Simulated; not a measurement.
# O6Na4K2B2, a composed functional: a self-consistent calculation at fixed positions

Program: an electronic-structure code (development build), plane waves with its own PAW datasets. The cell is a known structure type with other elements put in, at an estimated volume, with no exact symmetry. It was generated, and needn't be a real material.

## Input

Lengths are in Å, energies in eV and positions fractional. Keys for the starting density, mixing and convergence are left out.

```yaml
crystal:
  lattice:
    - [6.08974897, -0.06649983, -0.02023736]
    - [-0.06168759, 5.66022854, 0.04450159]
    - [-0.01865969, 0.0442322, 5.70087063]
  atoms:
    - { symbol: O, position: [0.250698, 0.748847, 0.039182] }
    - { symbol: O, position: [0.74897, 0.249388, 0.96098] }
    - { symbol: Na, position: [0.475961, 0.749832, 0.366231] }
    - { symbol: Na, position: [0.023928, 0.755148, 0.371142] }
    - { symbol: Na, position: [0.975832, 0.254427, 0.629473] }
    - { symbol: Na, position: [0.519658, 0.251599, 0.63336] }
    - { symbol: O, position: [0.252194, 0.962219, 0.654832] }
    - { symbol: O, position: [0.251562, 0.539013, 0.655823] }
    - { symbol: O, position: [0.752527, 0.03147, 0.346625] }
    - { symbol: O, position: [0.746704, 0.466207, 0.347454] }
    - { symbol: K, position: [0.746023, 0.749487, 0.918608] }
    - { symbol: K, position: [0.25223, 0.257506, 0.076641] }
    - { symbol: B, position: [0.250887, 0.753367, 0.797313] }
    - { symbol: B, position: [0.751792, 0.249794, 0.205443] }
kpoints:
  mp_grid: { grid: [3, 3, 3], shift: [0.0, 0.0, 0.0] }
magnetization:
  spin_polarized: false
scf:
  occupations: { method: gaussian, width: 0.2748 }
  lower_state_search: "off"
hamiltonian:
  pseudopotentials: { kind: paw }
  xc: { exchange: { rpbe: 0.37, slater: 0.63 }, correlation: pbe }
basis:
  ecutwfc: 420
```

## Result

- Free energy: -12515.2459 eV per cell, -893.9461 eV per atom (its zero depends on the PAW datasets)
- Energy extrapolated to zero smearing: -12515.2459 eV per cell
- Valence electrons: 96
- k-points at the start of the run: 14
- Spin: not polarised

Electrons near each atom are the smooth valence density's integral over a sphere (radii in Å: O 0.95, Na 1.40, K 1.40, B 1.15). The spheres may overlap, only waves up to 11 Å⁻¹ are summed, and the values aren't ionic charges.

| Atom | Electrons |
|---|---|
| O 1 | 5.79 |
| O 2 | 5.77 |
| Na 3 | 8.48 |
| Na 4 | 8.47 |
| Na 5 | 8.46 |
| Na 6 | 8.47 |
| O 7 | 5.77 |
| O 8 | 5.74 |
| O 9 | 5.73 |
| O 10 | 5.72 |
| K 11 | 7.84 |
| K 12 | 7.84 |
| B 13 | 4.86 |
| B 14 | 4.61 |

Long-wave Fourier components of the smooth valence density, as its integral over the cell times exp(-iG·r), in electrons:

| h k l | d, Å | Re | Im |
|---|---|---|---|
| 1 0 0 | 6.089 | -0.54 | -0.22 |
| 0 0 1 | 5.700 | -9.48 | 0.29 |
| 0 1 0 | 5.659 | -0.37 | 0.42 |
| 1 -1 0 | 4.191 | -10.2 | 0.33 |
| 1 0 -1 | 4.174 | -9.74 | 0.02 |
| 1 0 1 | 4.148 | 8.77 | -0.27 |
| 1 1 0 | 4.101 | 10.7 | 0.16 |
| 0 1 1 | 4.047 | 11.2 | -0.49 |
| 0 1 -1 | 3.985 | -11.7 | 0.00 |
| 1 -1 -1 | 3.402 | 4.24 | 0.87 |
| 1 -1 1 | 3.351 | 4.90 | 0.00 |
| 1 1 1 | 3.340 | -4.84 | -0.15 |
| 1 1 -1 | 3.318 | -4.85 | 0.66 |
| 2 0 0 | 3.044 | -14.6 | 0.46 |

This state isn't known to be the ground state.
